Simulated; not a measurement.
# Bi2K6, PBE with spin-orbit coupling: a self-consistent calculation at fixed positions

Program: an electronic-structure code (development build), plane waves with its own PAW datasets. The cell matches entry 1010295 of the Crystallography Open Database, at 1.019 times its volume per atom.

## Input

Lengths are in Å, energies in eV and positions fractional. Keys for the starting density, mixing and convergence are left out.

```yaml
crystal:
  lattice:
    - [6.21663055, 0.0, 0.0]
    - [-3.10831528, 5.38375501, 0.0]
    - [0.0, 0.0, 11.0013632]
  atoms:
    - { symbol: Bi, position: [0.3333, 0.6667, 0.25] }
    - { symbol: Bi, position: [0.6666, 0.3333, 0.75] }
    - { symbol: K, position: [0.0, 0.0, 0.25] }
    - { symbol: K, position: [0.0, 0.0, 0.75] }
    - { symbol: K, position: [0.3333, 0.6667, 0.583] }
    - { symbol: K, position: [0.6666, 0.3333, 0.083] }
    - { symbol: K, position: [0.3333, 0.6667, 0.917] }
    - { symbol: K, position: [0.6667, 0.3334, 0.417] }
kpoints:
  mp_grid: { grid: [4, 4, 2], shift: [0.0, 0.0, 0.5] }
magnetization:
  noncollinear: true
  spin_orbit: true
scf:
  occupations: { method: gaussian, width: 0.0318 }
hamiltonian:
  pseudopotentials: { kind: paw_fr }
  xc: pbe
basis:
  ecutwfc: 420
```

## Result

- Free energy: -34106.7686 eV per cell, -4263.3461 eV per atom (its zero depends on the PAW datasets)
- Energy extrapolated to zero smearing: -34106.7686 eV per cell
- Valence electrons: 84
- k-points at the start of the run: 16
- Spin: spinor wavefunctions, with every site's spin moment under 0.01 μB

Electrons near each atom are the smooth valence density's integral over a sphere (radii in Å: Bi 1.40, K 1.40). The spheres may overlap, only waves up to 11 Å⁻¹ are summed, and the values aren't ionic charges.

| Atom | Electrons |
|---|---|
| Bi 1 | 12.92 |
| Bi 2 | 12.92 |
| K 3 | 7.84 |
| K 4 | 7.84 |
| K 5 | 7.83 |
| K 6 | 7.83 |
| K 7 | 7.83 |
| K 8 | 7.83 |

Long-wave Fourier components of the smooth valence density, as its integral over the cell times exp(-iG·r), in electrons:

| h k l | d, Å | Re | Im |
|---|---|---|---|
| 0 0 2 | 5.501 | -24.9 | 0.00 |
| 1 -1 0 | 5.384 | -12.4 | -0.01 |
| 1 0 0 | 5.384 | -12.4 | -0.01 |
| 0 1 0 | 5.384 | -12.4 | 0.00 |
| 1 -1 1 | 4.836 | 8.46 | 0.00 |
| 1 -1 -1 | 4.836 | -8.46 | 0.00 |
| 1 0 1 | 4.836 | -8.46 | -0.01 |
| 1 0 -1 | 4.836 | 8.46 | 0.00 |
| 0 1 1 | 4.836 | 8.47 | 0.00 |
| 0 1 -1 | 4.836 | -8.46 | 0.00 |
| 1 -1 2 | 3.848 | -8.29 | 0.00 |
| 1 -1 -2 | 3.848 | -8.29 | 0.00 |
| 1 0 2 | 3.848 | -8.29 | 0.00 |
| 1 0 -2 | 3.848 | -8.28 | 0.00 |

This state isn't known to be the ground state.
